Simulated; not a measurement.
# Y4Co2O8, revPBE: a self-consistent calculation at fixed positions

Program: an electronic-structure code (development build), plane waves with its own PAW datasets. The cell is a known structure type with other elements put in, at an estimated volume. It was generated, and needn't be a real material.

## Input

Lengths are in Å, energies in eV and positions fractional. Keys for the starting density, mixing and convergence are left out.

```yaml
crystal:
  lattice:
    - [-5.292498, 0.0, 0.0]
    - [0.0, -5.29057, 0.0]
    - [0.0, 2.645285, 6.048294]
  atoms:
    - { symbol: "Y", position: [0.9997, 0.3612, 0.7224] }
    - { symbol: "Y", position: [0.5003, 0.8612, 0.7224] }
    - { symbol: "Y", position: [0.4997, 0.1388, 0.2776] }
    - { symbol: "Y", position: [0.0003, 0.6388, 0.2776] }
    - { symbol: Co, position: [0.0, 0.0, 0.0] }
    - { symbol: Co, position: [0.5, 0.5, 0.0] }
    - { symbol: O, position: [0.75, 0.7589, 0.0178] }
    - { symbol: O, position: [0.25, 0.7411, 0.9822] }
    - { symbol: O, position: [0.25, 0.2411, 0.9822] }
    - { symbol: O, position: [0.75, 0.2589, 0.0178] }
    - { symbol: O, position: [0.9937, 0.162, 0.324] }
    - { symbol: O, position: [0.5063, 0.662, 0.324] }
    - { symbol: O, position: [0.4937, 0.338, 0.676] }
    - { symbol: O, position: [0.0063, 0.838, 0.676] }
kpoints:
  mp_grid: { grid: [4, 4, 3], shift: [0.5, 0.5, 0.0] }
magnetization:
  spin_polarized: false
scf:
  occupations: { method: fermi_dirac, width: 0.0958 }
  lower_state_search: "off"
hamiltonian:
  pseudopotentials: { kind: paw }
  xc: revpbe
basis:
  ecutwfc: 420
```

## Result

- Free energy: -30236.3912 eV per cell, -2159.7422 eV per atom (its zero depends on the PAW datasets)
- Energy extrapolated to zero smearing: -30236.3201 eV per cell
- Valence electrons: 126
- k-points at the start of the run: 12
- Spin: not polarised

Electrons near each atom are the smooth valence density's integral over a sphere (radii in Å: Y 1.40, Co 1.39, O 0.95). The spheres may overlap, only waves up to 11 Å⁻¹ are summed, and the values aren't ionic charges.

| Atom | Electrons |
|---|---|
| Y 1 | 8.79 |
| Y 2 | 8.79 |
| Y 3 | 8.79 |
| Y 4 | 8.79 |
| Co 5 | 18.21 |
| Co 6 | 18.21 |
| O 7 | 5.78 |
| O 8 | 5.78 |
| O 9 | 5.78 |
| O 10 | 5.78 |
| O 11 | 5.64 |
| O 12 | 5.64 |
| O 13 | 5.64 |
| O 14 | 5.64 |

Long-wave Fourier components of the smooth valence density, as its integral over the cell times exp(-iG·r), in electrons:

| h k l | d, Å | Re | Im |
|---|---|---|---|
| 0 0 1 | 6.048 | 37.5 | 0.00 |
| 1 0 1 | 3.983 | 3.03 | 0.00 |
| 1 0 -1 | 3.983 | -3.03 | 0.00 |
| 1 1 0 | 3.575 | 21.4 | 0.00 |
| 1 1 -1 | 3.575 | 21.4 | 0.00 |
| 1 -1 0 | 3.575 | 21.4 | 0.00 |
| 1 -1 1 | 3.575 | 21.4 | 0.00 |
| 0 0 2 | 3.024 | 12.2 | 0.00 |
| 1 1 1 | 2.743 | 23.3 | 0.00 |
| 1 1 -2 | 2.743 | 23.3 | 0.00 |
| 1 -1 2 | 2.743 | 23.3 | 0.00 |
| 1 -1 -1 | 2.743 | 23.3 | 0.00 |
| 2 0 0 | 2.646 | 41.4 | 0.00 |
| 0 2 -1 | 2.645 | 41.4 | 0.00 |

This state isn't known to be the ground state.
